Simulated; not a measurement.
# Ga6Ru2, LDA with spin-orbit coupling: a self-consistent calculation at fixed positions

Program: an electronic-structure code (development build), plane waves with its own PAW datasets. The cell is a known structure type with other elements put in, at an estimated volume. It was generated, and needn't be a real material.

## Input

Lengths are in Å, energies in eV and positions fractional. Keys for the starting density, mixing and convergence are left out.

```yaml
crystal:
  lattice:
    - [4.525143, 0.0, 0.0]
    - [-2.262571, 3.918892, 0.0]
    - [0.0, 0.0, 6.887036]
  atoms:
    - { symbol: Ga, position: [0.818, 0.182, 0.083] }
    - { symbol: Ga, position: [0.636, 0.818, 0.583] }
    - { symbol: Ga, position: [0.818, 0.636, 0.083] }
    - { symbol: Ga, position: [0.182, 0.818, 0.583] }
    - { symbol: Ga, position: [0.364, 0.182, 0.083] }
    - { symbol: Ga, position: [0.182, 0.364, 0.583] }
    - { symbol: Ru, position: [0.3333, 0.6667, 0.25] }
    - { symbol: Ru, position: [0.6666, 0.3333, 0.75] }
kpoints:
  mp_grid: { grid: [5, 5, 3], shift: [0.0, 0.0, 0.0] }
magnetization:
  noncollinear: true
  spin_orbit: true
scf:
  occupations: { method: fermi_dirac }
hamiltonian:
  pseudopotentials: { kind: paw_fr }
  xc: lda
basis:
  ecutwfc: 420
```

## Result

- Free energy: -33755.3194 eV per cell, -4219.4149 eV per atom (its zero depends on the PAW datasets)
- Energy extrapolated to zero smearing: -33755.2292 eV per cell
- Valence electrons: 110
- k-points at the start of the run: 24
- Spin: spinor wavefunctions, with every site's spin moment under 0.01 μB

Electrons near each atom are the smooth valence density's integral over a sphere (radii in Å: Ga 1.40, Ru 1.40). The spheres may overlap, only waves up to 11 Å⁻¹ are summed, and the values aren't ionic charges.

| Atom | Electrons |
|---|---|
| Ga 1 | 13.08 |
| Ga 2 | 13.08 |
| Ga 3 | 13.08 |
| Ga 4 | 13.08 |
| Ga 5 | 13.08 |
| Ga 6 | 13.08 |
| Ru 7 | 15.51 |
| Ru 8 | 15.51 |

Long-wave Fourier components of the smooth valence density, as the integral over the cell of the density times exp(-iG·r), in electrons:

| h k l | d, Å | Re | Im |
|---|---|---|---|
| 0 1 0 | 3.919 | -8.32 | 0.00 |
| 1 0 0 | 3.919 | -8.33 | 0.00 |
| 1 -1 0 | 3.919 | -8.33 | 0.00 |
| 0 0 2 | 3.443 | 7.73 | -50.6 |
| 0 1 1 | 3.406 | 8.32 | -17.9 |
| 0 1 -1 | 3.406 | -8.32 | -17.9 |
| 1 0 1 | 3.406 | -8.32 | 17.9 |
| 1 0 -1 | 3.406 | 8.32 | 17.9 |
| 1 -1 1 | 3.406 | 8.32 | -17.9 |
| 1 -1 -1 | 3.406 | -8.32 | -17.9 |
| 0 1 2 | 2.587 | 9.66 | -2.43 |
| 0 1 -2 | 2.587 | 9.66 | 2.43 |
| 1 0 2 | 2.587 | 9.66 | -2.43 |
| 1 0 -2 | 2.587 | 9.66 | 2.44 |

This state isn't known to be the ground state.
